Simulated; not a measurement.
# Na2MgC2O6, r2SCAN: a self-consistent calculation at fixed positions

Program: an electronic-structure code (development build), plane waves with its own PAW datasets. The cell is strained, with displaced atoms. It was generated, and needn't be a real material.

## Input

Lengths are in Å, energies in eV and positions fractional. Keys for the starting density, mixing and convergence are left out.

```yaml
crystal:
  lattice:
    - [2.434843, 4.186153, -0.012152]
    - [-2.37684, 4.152665, -0.016658]
    - [-0.014348, -2.798012, 5.316482]
  atoms:
    - { symbol: Na, position: [0.18771, 0.195414, 0.600645] }
    - { symbol: Na, position: [0.816431, 0.799962, 0.401901] }
    - { symbol: Mg, position: [0.973274, 0.006223, 0.006252] }
    - { symbol: C, position: [0.570739, 0.576305, 0.782418] }
    - { symbol: C, position: [0.421151, 0.400128, 0.26028] }
    - { symbol: O, position: [0.796364, 0.292985, 0.781315] }
    - { symbol: O, position: [0.647707, 0.819202, 0.775835] }
    - { symbol: O, position: [0.273392, 0.702684, 0.770259] }
    - { symbol: O, position: [0.177347, 0.703225, 0.23643] }
    - { symbol: O, position: [0.350461, 0.185402, 0.226847] }
    - { symbol: O, position: [0.694815, 0.321616, 0.236759] }
kpoints:
  mp_grid: { grid: [5, 5, 4], shift: [0.5, 0.5, 0.5] }
magnetization:
  spin_polarized: false
scf:
  occupations: { method: fermi_dirac, width: 0.0156 }
  lower_state_search: "off"
hamiltonian:
  pseudopotentials: { kind: paw }
  xc: r2scan
basis:
  ecutwfc: 500
```

## Result

- Free energy: -8823.1614 eV per cell, -802.1056 eV per atom (its zero depends on the PAW datasets)
- Energy extrapolated to zero smearing: -8823.1614 eV per cell
- Valence electrons: 72
- k-points at the start of the run: 50
- Spin: not polarised

Electrons near each atom are the smooth valence density's integral over a sphere (radii in Å: Na 1.40, Mg 1.40, C 1.06, O 0.95). The spheres may overlap, only waves up to 11 Å⁻¹ are summed, and the values aren't ionic charges.

| Atom | Electrons |
|---|---|
| Na 1 | 8.44 |
| Na 2 | 8.54 |
| Mg 3 | 10.04 |
| C 4 | 5.96 |
| C 5 | 6.53 |
| O 6 | 6.09 |
| O 7 | 5.92 |
| O 8 | 6.11 |
| O 9 | 5.97 |
| O 10 | 6.24 |
| O 11 | 6.14 |

Long-wave Fourier components of the smooth valence density, as the integral over the cell of the density times exp(-iG·r), in electrons:

| h k l | d, Å | Re | Im |
|---|---|---|---|
| 0 0 1 | 5.307 | 0.62 | -0.45 |
| 1 0 0 | 4.053 | 4.15 | 1.18 |
| 1 1 -1 | 4.040 | 0.42 | -0.07 |
| 0 1 0 | 4.004 | 5.95 | -0.23 |
| 1 0 -1 | 3.712 | 3.97 | 2.24 |
| 1 1 0 | 3.683 | 7.40 | 2.33 |
| 0 1 -1 | 3.682 | 6.82 | -1.07 |
| 1 1 -2 | 2.889 | 1.19 | -1.53 |
| 1 0 1 | 2.884 | 0.63 | 1.52 |
| 0 1 1 | 2.863 | 0.77 | 0.25 |
| 0 0 2 | 2.653 | -16.7 | 1.72 |
| 1 0 -2 | 2.538 | 27.7 | 2.55 |
| 0 1 -2 | 2.531 | 25.2 | 1.48 |
| 1 1 1 | 2.522 | 27.6 | 0.66 |

This state isn't known to be the ground state.
